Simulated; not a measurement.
# Cl6Cu4Cs2, PBE +U: a self-consistent calculation at fixed positions

Program: an electronic-structure code (development build), plane waves with its own PAW datasets. The cell is a crystal's, with a point defect. It was generated, and needn't be a real material.

## Input

Lengths are in Å, energies in eV and positions fractional. Keys for the starting density, mixing and convergence are left out.

```yaml
crystal:
  lattice:
    - [4.572819, 5.97282, -0.076297]
    - [4.600205, -5.994697, 0.13476]
    - [-0.03456, 0.099666, -5.590526]
  atoms:
    - { symbol: Cl, position: [0.626667, 0.815064, 0.756965] }
    - { symbol: Cl, position: [0.383181, 0.185011, 0.237757] }
    - { symbol: Cu, position: [0.820482, 0.612541, 0.271407] }
    - { symbol: Cl, position: [0.176383, 0.385086, 0.750343] }
    - { symbol: Cu, position: [0.835673, 0.826867, 0.999277] }
    - { symbol: Cu, position: [0.148245, 0.15559, 0.489315] }
    - { symbol: Cl, position: [0.156089, 0.159118, 0.008567] }
    - { symbol: Cu, position: [0.832614, 0.838782, 0.509583] }
    - { symbol: Cs, position: [0.685857, 0.301462, 0.747615] }
    - { symbol: Cs, position: [0.324638, 0.680327, 0.23151] }
    - { symbol: Cl, position: [0.115095, 0.865246, 0.751207] }
    - { symbol: Cl, position: [0.866639, 0.128058, 0.229582] }
kpoints:
  mp_grid: { grid: [3, 3, 3], shift: [0.0, 0.0, 0.5] }
magnetization:
  spin_polarized: false
scf:
  occupations: { method: fermi_dirac }
  lower_state_search: "off"
hamiltonian:
  pseudopotentials: { kind: paw }
  xc: pbe
  hubbard:
    projectors: all-electron-ortho-atomic
    sites: [{ species: Cu, l: d, u_eff: 6.86 }]
basis:
  ecutwfc: 420
```

## Result

- Free energy: -44319.2295 eV per cell, -3693.2691 eV per atom (its zero depends on the PAW datasets)
- Energy extrapolated to zero smearing: -44319.1625 eV per cell
- Valence electrons: 136
- k-points at the start of the run: 14
- Spin: not polarised

Electrons near each atom are the smooth valence density's integral over a sphere (radii in Å: Cl 1.28, Cu 1.40, Cs 1.40). The spheres may overlap, only waves up to 11 Å⁻¹ are summed, and the values aren't ionic charges.

| Atom | Electrons |
|---|---|
| Cl 1 | 6.51 |
| Cl 2 | 6.32 |
| Cu 3 | 18.58 |
| Cl 4 | 6.31 |
| Cu 5 | 18.78 |
| Cu 6 | 18.61 |
| Cl 7 | 6.40 |
| Cu 8 | 18.93 |
| Cs 9 | 6.68 |
| Cs 10 | 6.69 |
| Cl 11 | 6.25 |
| Cl 12 | 6.25 |

Eigenvalues of the Hubbard occupation matrices (for one spin):

- Cu 3 3d: 0.99 1.00 1.00 1.00 1.00
- Cu 5 3d: 0.98 0.99 0.99 0.99 1.00
- Cu 6 3d: 0.98 0.99 0.99 1.00 1.00
- Cu 8 3d: 0.98 0.99 0.99 0.99 1.00

Long-wave Fourier components of the smooth valence density, as its integral over the cell times exp(-iG·r), in electrons:

| h k l | d, Å | Re | Im |
|---|---|---|---|
| 0 1 0 | 7.294 | 21.0 | 18.8 |
| 1 0 0 | 7.264 | 36.8 | 23.3 |
| 1 -1 0 | 5.981 | 59.4 | -10.0 |
| 0 0 1 | 5.588 | -11.9 | -11.8 |
| 1 1 0 | 4.586 | -33.1 | 5.11 |
| 0 1 -1 | 4.505 | -10.3 | -0.16 |
| 1 0 1 | 4.454 | 0.36 | 2.54 |
| 1 0 -1 | 4.404 | -16.4 | 11.0 |
| 0 1 1 | 4.370 | -0.68 | 17.6 |
| 1 -1 1 | 4.157 | -24.8 | -2.56 |
| 1 -1 -1 | 4.013 | 0.56 | 4.18 |
| 1 -2 0 | 3.663 | 18.6 | -5.45 |
| 2 -1 0 | 3.651 | 41.8 | 8.23 |
| 0 2 0 | 3.647 | -33.4 | -3.35 |

This state isn't known to be the ground state.
